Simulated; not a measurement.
# Zn8, r2SCAN: a self-consistent calculation at fixed positions

Program: an electronic-structure code (development build), plane waves with its own PAW datasets. The cell is strained, with displaced atoms. It was generated, and needn't be a real material.

## Input

Lengths are in Å, energies in eV and positions fractional. Keys for the starting density, mixing and convergence are left out.

```yaml
crystal:
  lattice:
    - [5.327898, 0.00151, -0.019542]
    - [-2.662641, 4.671095, 0.00905]
    - [2.64581, -1.8e-05, 4.927464]
  atoms:
    - { symbol: Zn, position: [0.046416, 0.335886, 0.266309] }
    - { symbol: Zn, position: [0.03098, 0.831857, 0.219279] }
    - { symbol: Zn, position: [0.526803, 0.317417, 0.183183] }
    - { symbol: Zn, position: [0.572361, 0.827241, 0.223052] }
    - { symbol: Zn, position: [0.535414, 0.17478, 0.690721] }
    - { symbol: Zn, position: [0.436069, 0.650115, 0.787147] }
    - { symbol: Zn, position: [0.965264, 0.170097, 0.766232] }
    - { symbol: Zn, position: [0.94737, 0.657807, 0.710621] }
kpoints:
  mp_grid: { grid: [4, 4, 4], shift: [0.0, 0.5, 0.5] }
magnetization:
  spin_polarized: false
scf:
  occupations: { method: gaussian, width: 0.0948 }
  lower_state_search: "off"
hamiltonian:
  pseudopotentials: { kind: paw }
  xc: r2scan
basis:
  ecutwfc: 500
```

## Result

- Free energy: -26604.6915 eV per cell, -3325.5864 eV per atom (its zero depends on the PAW datasets)
- Energy extrapolated to zero smearing: -26604.6874 eV per cell
- Valence electrons: 96
- k-points at the start of the run: 32
- Spin: not polarised

Electrons near each atom are the smooth valence density's integral over a sphere (radii in Å: Zn 1.40). The spheres may overlap, only waves up to 11 Å⁻¹ are summed, and the values aren't ionic charges.

| Atom | Electrons |
|---|---|
| Zn 1 | 11.40 |
| Zn 2 | 11.31 |
| Zn 3 | 11.30 |
| Zn 4 | 11.32 |
| Zn 5 | 11.35 |
| Zn 6 | 11.28 |
| Zn 7 | 11.29 |
| Zn 8 | 11.32 |

Long-wave Fourier components of the smooth valence density, as its integral over the cell times exp(-iG·r), in electrons:

| h k l | d, Å | Re | Im |
|---|---|---|---|
| 0 0 1 | 4.937 | 4.02 | -0.07 |
| 0 1 0 | 4.672 | -1.68 | -1.38 |
| 1 0 0 | 4.202 | 0.79 | 4.88 |
| 1 -1 0 | 4.200 | -0.87 | 2.47 |
| 1 0 1 | 4.181 | -6.86 | -1.38 |
| 1 -1 1 | 4.180 | 4.36 | -2.67 |
| 0 1 -1 | 3.394 | -1.83 | 4.57 |
| 0 1 1 | 3.393 | 0.75 | -0.06 |
| 1 0 -1 | 2.691 | -1.63 | -0.38 |
| 1 -1 -1 | 2.690 | 5.33 | 7.46 |
| 1 0 2 | 2.674 | 0.81 | 3.76 |
| 1 -1 2 | 2.674 | -20.1 | -3.16 |
| 2 -1 1 | 2.664 | 0.40 | 9.71 |
| 1 1 0 | 2.598 | 1.07 | 4.96 |

This state isn't known to be the ground state.
